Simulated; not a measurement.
# Ti2Li2P2, PBE0: a self-consistent calculation at fixed positions

Program: an electronic-structure code (development build), plane waves with its own PAW datasets. The cell is a known structure type with other elements put in, at an estimated volume. It was generated, and needn't be a real material.

## Input

Lengths are in Å, energies in eV and positions fractional. Keys for the starting density, mixing and convergence are left out.

```yaml
crystal:
  lattice:
    - [3.764995, 0.0, 0.0]
    - [0.0, 3.764995, 0.0]
    - [0.0, 0.0, 6.143746]
  atoms:
    - { symbol: Ti, position: [0.0, 0.0, 0.0], spin: 1.0 }
    - { symbol: Ti, position: [0.5, 0.5, 0.0], spin: -1.0 }
    - { symbol: Li, position: [0.5, 0.0, 0.76], spin: 0.0 }
    - { symbol: Li, position: [0.0, 0.5, 0.24], spin: 0.0 }
    - { symbol: P, position: [0.5, 0.0, 0.24], spin: 0.0 }
    - { symbol: P, position: [0.0, 0.5, 0.76], spin: 0.0 }
kpoints:
  mp_grid: { grid: [5, 5, 3], shift: [0, 0, 0] }
magnetization:
  spin_polarized: true
scf:
  occupations: { method: fermi_dirac }
hamiltonian:
  pseudopotentials: { kind: paw }
  xc: pbe0
basis:
  ecutwfc: 420
```

## Result

- Free energy: -6922.1686 eV per cell, -1153.6948 eV per atom (its zero depends on the PAW datasets)
- Energy extrapolated to zero smearing: -6922.1597 eV per cell
- Valence electrons: 40
- k-points at the start of the run: 12
- Spin: collinear
- Total spin moment of the cell: about 0.2 μB

Electrons near each atom are the smooth valence density's integral over a sphere (radii in Å: Ti 1.40, Li 1.40, P 1.39). The spheres may overlap, only waves up to 11 Å⁻¹ are summed, and the values aren't ionic charges. The spin moments are the program's own, from other spheres that don't overlap.

| Atom | Electrons | Spin moment, μB |
|---|---|---|
| Ti 1 | 11.65 | 0.04 |
| Ti 2 | 11.65 | 0.04 |
| Li 3 | 3.36 | 0.01 |
| Li 4 | 3.36 | 0.01 |
| P 5 | 4.92 | 0.01 |
| P 6 | 4.92 | 0.01 |

Long-wave Fourier components of the smooth valence density, as its integral over the cell times exp(-iG·r), in electrons:

| h k l | d, Å | Re | Im |
|---|---|---|---|
| 0 0 1 | 6.144 | 21.8 | 0.00 |
| 0 1 1 | 3.210 | 0.00 | -0.29 |
| 0 1 -1 | 3.210 | 0.00 | 0.29 |
| 1 0 1 | 3.210 | 0.00 | 0.29 |
| 1 0 -1 | 3.210 | 0.00 | -0.29 |
| 0 0 2 | 3.072 | 7.50 | 0.00 |
| 1 1 0 | 2.662 | 6.99 | 0.00 |
| 1 -1 0 | 2.662 | 6.99 | 0.00 |
| 1 1 1 | 2.443 | 11.5 | 0.00 |
| 1 1 -1 | 2.443 | 11.5 | 0.00 |
| 1 -1 1 | 2.443 | 11.5 | 0.00 |
| 1 -1 -1 | 2.443 | 11.5 | 0.00 |
| 0 1 2 | 2.380 | 0.00 | 0.08 |
| 0 1 -2 | 2.380 | 0.00 | -0.08 |

This state isn't known to be the ground state.
